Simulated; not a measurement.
# Cs3Pr, a composed functional: a self-consistent calculation at fixed positions

Program: an electronic-structure code (development build), plane waves with its own PAW datasets. The cell is a known structure type with other elements put in, at an estimated volume. It was generated, and needn't be a real material.

## Input

Lengths are in Å, energies in eV and positions fractional. Keys for the starting density, mixing and convergence are left out.

```yaml
crystal:
  lattice:
    - [5.31918, 0.0, 0.0]
    - [0.0, 5.31918, 0.0]
    - [0.0, 0.0, 5.31918]
  atoms:
    - { symbol: Cs, position: [0.0, 0.5, 0.5] }
    - { symbol: Cs, position: [0.5, 0.0, 0.5] }
    - { symbol: Cs, position: [0.5, 0.5, 0.0] }
    - { symbol: Pr, position: [0.0, 0.0, 0.0] }
kpoints:
  mp_grid: { grid: [2, 2, 2], shift: [0, 0, 0] }
magnetization:
  spin_polarized: false
scf:
  occupations: { method: fermi_dirac }
hamiltonian:
  pseudopotentials: { kind: paw }
  xc:
    exchange: pbe
    correlation: pbe
    exx: { coeff: 0.118, omega: 0.166 }
basis:
  ecutwfc: 420
```

## Result

The hybrid ran on the mesh above. Its free energy and density were then corrected to a 4×4×4 mesh, by adding the change that a PBE run showed between the two meshes.

- Free energy: -23948.7228 eV per cell, -5987.1807 eV per atom (its zero depends on the PAW datasets)
- Valence electrons: 40
- k-points at the start of the run: 4
- Spin: not polarised

Electrons near each atom are the smooth valence density's integral over a sphere (radii in Å: Cs 1.40, Pr 1.40). The spheres may overlap, only waves up to 11 Å⁻¹ are summed, and the values aren't ionic charges.

| Atom | Electrons |
|---|---|
| Cs 1 | 6.75 |
| Cs 2 | 6.75 |
| Cs 3 | 6.75 |
| Pr 4 | 10.47 |

Long-wave Fourier components of the smooth valence density, as its integral over the cell times exp(-iG·r), in electrons:

| h k l | d, Å | Re | Im |
|---|---|---|---|
| 0 0 1 | 5.319 | 3.62 | 0.00 |
| 0 1 0 | 5.319 | 3.62 | 0.00 |
| 1 0 0 | 5.319 | 3.62 | 0.00 |
| 0 1 1 | 3.761 | 2.93 | 0.00 |
| 0 1 -1 | 3.761 | 2.93 | 0.00 |
| 1 0 1 | 3.761 | 2.93 | 0.00 |
| 1 0 -1 | 3.761 | 2.93 | 0.00 |
| 1 1 0 | 3.761 | 2.93 | 0.00 |
| 1 -1 0 | 3.761 | 2.93 | 0.00 |
| 1 1 1 | 3.071 | 14.8 | 0.00 |
| 1 1 -1 | 3.071 | 14.8 | 0.00 |
| 1 -1 1 | 3.071 | 14.8 | 0.00 |
| 1 -1 -1 | 3.071 | 14.8 | 0.00 |
| 0 0 2 | 2.660 | 11.3 | 0.00 |

A later search on this cell and these settings reached a state 58 meV per atom lower, so the state above isn't the ground state.
